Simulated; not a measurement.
# P16V2Li12, r2SCAN: a self-consistent calculation at fixed positions

Program: an electronic-structure code (development build), plane waves with its own PAW datasets. The cell is a slab in vacuum. It was generated, and needn't be a real material.

## Input

Lengths are in Å, energies in eV and positions fractional. Keys for the starting density, mixing and convergence are left out.

```yaml
crystal:
  lattice:
    - [6.702459, 0.0, 0.0]
    - [-3.385952, 5.867029, 0.0]
    - [0.0, 0.0, 26.68713717]
  atoms:
    - { symbol: P, position: [0.310634, 0.726665, 0.3185055] }
    - { symbol: P, position: [0.55763, 0.33305, 0.51671974] }
    - { symbol: P, position: [0.940459, 0.041333, 0.42497389] }
    - { symbol: P, position: [0.283047, 0.736751, 0.61962228] }
    - { symbol: V, position: [0.279808, 0.704941, 0.47546063] }
    - { symbol: V, position: [0.644006, 0.417848, 0.6814945] }
    - { symbol: Li, position: [0.124247, 0.365001, 0.37119318] }
    - { symbol: Li, position: [0.473267, 0.072752, 0.56346513] }
    - { symbol: Li, position: [0.111986, 0.874927, 0.36745574] }
    - { symbol: Li, position: [0.489382, 0.593998, 0.57387746] }
    - { symbol: Li, position: [0.772911, 0.69636, 0.46917829] }
    - { symbol: Li, position: [0.113022, 0.390664, 0.6783165] }
    - { symbol: Li, position: [0.782142, 0.231765, 0.47416702] }
    - { symbol: Li, position: [0.131057, 0.915162, 0.67197618] }
    - { symbol: Li, position: [0.623678, 0.901473, 0.37864612] }
    - { symbol: Li, position: [0.943733, 0.570235, 0.57566391] }
    - { symbol: Li, position: [0.297211, 0.217086, 0.47009972] }
    - { symbol: Li, position: [0.633816, 0.881582, 0.67675258] }
    - { symbol: P, position: [0.452596, 0.99877, 0.42907801] }
    - { symbol: P, position: [0.79717, 0.744642, 0.62750224] }
    - { symbol: P, position: [0.797046, 0.178535, 0.32123375] }
    - { symbol: P, position: [0.104699, 0.875191, 0.5230397] }
    - { symbol: P, position: [0.797411, 0.697973, 0.32341197] }
    - { symbol: P, position: [0.097867, 0.360757, 0.52263069] }
    - { symbol: P, position: [0.473882, 0.533597, 0.42682067] }
    - { symbol: P, position: [0.799378, 0.226035, 0.62576281] }
    - { symbol: P, position: [0.260324, 0.132251, 0.31883929] }
    - { symbol: P, position: [0.621029, 0.905776, 0.5250377] }
    - { symbol: P, position: [0.01287, 0.538612, 0.4262385] }
    - { symbol: P, position: [0.318386, 0.235782, 0.63068494] }
kpoints:
  mp_grid: { grid: [3, 3, 1], shift: [0.5, 0.5, 0.0] }
magnetization:
  spin_polarized: false
scf:
  occupations: { method: fermi_dirac, width: 0.0436 }
  lower_state_search: "off"
hamiltonian:
  pseudopotentials: { kind: paw }
  xc: r2scan
efield:
  axis: 3
  dipole_correction: true
  amplitude: -0.105
basis:
  ecutwfc: 500
```

## Result

- Free energy: -20425.4699 eV per cell, -680.8490 eV per atom (its zero depends on the PAW datasets)
- Energy extrapolated to zero smearing: -20425.4064 eV per cell
- Valence electrons: 142
- k-points at the start of the run: 5
- Spin: not polarised

Electrons near each atom are the smooth valence density's integral over a sphere (radii in Å: P 1.39, V 1.40, Li 1.40). The spheres may overlap, only waves up to 11 Å⁻¹ are summed, and the values aren't ionic charges.

| Atom | Electrons |
|---|---|
| P 1 | 3.93 |
| P 2 | 4.48 |
| P 3 | 4.26 |
| P 4 | 4.25 |
| V 5 | 13.08 |
| V 6 | 11.98 |
| Li 7 | 3.34 |
| Li 8 | 3.84 |
| Li 9 | 3.78 |
| Li 10 | 3.30 |
| Li 11 | 3.50 |
| Li 12 | 2.83 |
| Li 13 | 3.75 |
| Li 14 | 3.14 |
| Li 15 | 3.76 |
| Li 16 | 3.36 |
| Li 17 | 3.91 |
| Li 18 | 2.95 |
| P 19 | 4.58 |
| P 20 | 4.47 |
| P 21 | 3.91 |
| P 22 | 4.32 |
| P 23 | 3.86 |
| P 24 | 4.28 |
| P 25 | 4.33 |
| P 26 | 4.29 |
| P 27 | 3.95 |
| P 28 | 4.39 |
| P 29 | 4.69 |
| P 30 | 4.38 |

Long-wave Fourier components of the smooth valence density, as its integral over the cell times exp(-iG·r), in electrons:

| h k l | d, Å | Re | Im |
|---|---|---|---|
| 0 0 1 | 26.687 | -105 | 3.68 |
| 0 0 2 | 13.344 | 29.7 | -2.30 |
| 0 0 3 | 8.896 | 16.4 | -5.48 |
| 0 0 4 | 6.672 | -8.39 | 14.8 |
| 0 1 0 | 5.867 | -6.32 | 7.36 |
| 1 -1 0 | 5.835 | -9.51 | -3.24 |
| 1 0 0 | 5.805 | -7.60 | -3.89 |
| 0 1 1 | 5.730 | 10.4 | -19.3 |
| 0 1 -1 | 5.730 | -3.17 | 2.10 |
| 1 -1 1 | 5.700 | 21.4 | 1.39 |
| 1 -1 -1 | 5.700 | -1.17 | -4.16 |
| 1 0 1 | 5.672 | -4.34 | -0.01 |
| 1 0 -1 | 5.672 | 15.0 | 14.6 |
| 0 1 2 | 5.371 | -5.99 | 19.4 |

This state isn't known to be the ground state.
